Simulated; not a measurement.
# Cu2H2, PBE: a self-consistent calculation at fixed positions

Program: an electronic-structure code (development build), plane waves with its own PAW datasets. The cell matches entry 9008866 of the Crystallography Open Database, at 1.000 times its volume per atom.

## Input

Lengths are in Å, energies in eV and positions fractional. Keys for the starting density, mixing and convergence are left out.

```yaml
crystal:
  lattice:
    - [1.446749, 2.505842, 0.0]
    - [-1.446749, 2.505842, 0.0]
    - [0.0, 0.0, 4.614795]
  atoms:
    - { symbol: Cu, position: [0.33333, 0.33334, 0.0] }
    - { symbol: Cu, position: [0.66666, 0.66667, 0.5] }
    - { symbol: H, position: [0.33333, 0.33334, 0.385] }
    - { symbol: H, position: [0.66666, 0.66667, 0.885] }
kpoints:
  mp_grid: { grid: [7, 7, 4], shift: [0.0, 0.0, 0.5] }
magnetization:
  spin_polarized: false
scf:
  occupations: { method: fermi_dirac, width: 0.0881 }
  lower_state_search: "off"
hamiltonian:
  pseudopotentials: { kind: paw }
  xc: pbe
basis:
  ecutwfc: 420
```

## Result

- Free energy: -13281.5435 eV per cell, -3320.3859 eV per atom (its zero depends on the PAW datasets)
- Energy extrapolated to zero smearing: -13281.5435 eV per cell
- Valence electrons: 40
- k-points at the start of the run: 16
- Spin: not polarised

Electrons near each atom are the smooth valence density's integral over a sphere (radii in Å: Cu 1.40, H 0.66). The spheres may overlap, only waves up to 11 Å⁻¹ are summed, and the values aren't ionic charges.

| Atom | Electrons |
|---|---|
| Cu 1 | 18.54 |
| Cu 2 | 18.54 |
| H 3 | 0.71 |
| H 4 | 0.71 |

Long-wave Fourier components of the smooth valence density, as its integral over the cell times exp(-iG·r), in electrons:

| h k l | d, Å | Re | Im |
|---|---|---|---|
| 0 1 0 | 2.506 | -13.8 | 0.00 |
| 1 1 0 | 2.506 | -13.8 | 0.00 |
| 1 0 0 | 2.506 | -13.8 | 0.00 |
| 0 0 2 | 2.307 | 25.3 | 1.03 |
| 0 1 1 | 2.202 | -0.57 | -20.5 |
| 0 1 -1 | 2.202 | 0.57 | -20.5 |
| 1 0 1 | 2.202 | -0.57 | -20.5 |
| 1 0 -1 | 2.202 | 0.57 | -20.5 |
| 1 1 1 | 2.202 | 0.57 | 20.5 |
| 1 1 -1 | 2.202 | -0.57 | 20.5 |
| 0 1 2 | 1.697 | -9.92 | -0.32 |
| 0 1 -2 | 1.697 | -9.92 | 0.32 |
| 1 1 2 | 1.697 | -9.92 | -0.32 |
| 1 1 -2 | 1.697 | -9.92 | 0.32 |

This state isn't known to be the ground state.
